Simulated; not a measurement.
# NiN2C2S2, a composed functional +U: a self-consistent calculation at fixed positions

Program: an electronic-structure code (development build), plane waves with its own PAW datasets. The cell is a known structure type with other elements put in, at an estimated volume. It was generated, and needn't be a real material.

## Input

Lengths are in Å, energies in eV and positions fractional. Keys for the starting density, mixing and convergence are left out.

```yaml
crystal:
  lattice:
    - [0.0, 3.752582, 0.0]
    - [5.368709, -1.876291, 0.0]
    - [1.75826, 0.0, -5.958641]
  atoms:
    - { symbol: Ni, position: [0.0, 0.0, 0.0] }
    - { symbol: "N", position: [0.86201, 0.72402, 0.82944] }
    - { symbol: "N", position: [0.13799, 0.27598, 0.17056] }
    - { symbol: C, position: [0.7618, 0.5236, 0.7829] }
    - { symbol: C, position: [0.2382, 0.4764, 0.2171] }
    - { symbol: S, position: [0.6218, 0.2436, 0.739] }
    - { symbol: S, position: [0.3782, 0.7564, 0.261] }
kpoints:
  mp_grid: { grid: [5, 4, 3], shift: [0.5, 0.0, 0.5] }
magnetization:
  spin_polarized: false
scf:
  occupations: { method: gaussian, width: 0.0448 }
  lower_state_search: "off"
hamiltonian:
  pseudopotentials: { kind: paw }
  xc: { exchange: r2scan, correlation: pbe }
  hubbard:
    projectors: all-electron-ortho-atomic
    sites: [{ species: Ni, l: d, u: 2.67, j: 0.52 }]
basis:
  ecutwfc: 500
```

## Result

- Free energy: -8926.1851 eV per cell, -1275.1693 eV per atom (its zero depends on the PAW datasets)
- Energy extrapolated to zero smearing: -8926.1809 eV per cell
- Valence electrons: 48
- k-points at the start of the run: 31
- Spin: not polarised

Electrons near each atom are the smooth valence density's integral over a sphere (radii in Å: Ni 1.38, N 1.02, C 1.06, S 1.32). The spheres may overlap, only waves up to 11 Å⁻¹ are summed, and the values aren't ionic charges.

| Atom | Electrons |
|---|---|
| Ni 1 | 17.35 |
| N 2 | 5.29 |
| N 3 | 5.29 |
| C 4 | 4.83 |
| C 5 | 4.83 |
| S 6 | 5.73 |
| S 7 | 5.73 |

Eigenvalues of the Hubbard occupation matrices (for one spin):

- Ni 1 3d: 0.47 0.87 0.98 0.98 0.99

Long-wave Fourier components of the smooth valence density, as its integral over the cell times exp(-iG·r), in electrons:

| h k l | d, Å | Re | Im |
|---|---|---|---|
| 0 0 1 | 5.959 | 21.5 | 0.00 |
| 0 1 0 | 5.149 | 8.68 | 0.00 |
| 0 1 1 | 4.592 | 13.8 | 0.00 |
| 1 0 0 | 3.526 | 15.1 | 0.00 |
| 1 -1 0 | 3.526 | 15.1 | 0.00 |
| 0 1 -1 | 3.444 | 13.6 | 0.00 |
| 1 0 1 | 3.172 | 3.24 | 0.00 |
| 1 -1 -1 | 3.172 | 3.24 | 0.00 |
| 0 0 2 | 2.979 | 0.96 | 0.00 |
| 0 1 2 | 2.969 | 11.4 | 0.00 |
| 1 0 -1 | 2.913 | 27.5 | 0.00 |
| 1 -1 1 | 2.913 | 27.5 | 0.00 |
| 0 2 1 | 2.652 | 14.2 | 0.00 |
| 0 2 0 | 2.575 | 6.44 | 0.00 |

This state isn't known to be the ground state.
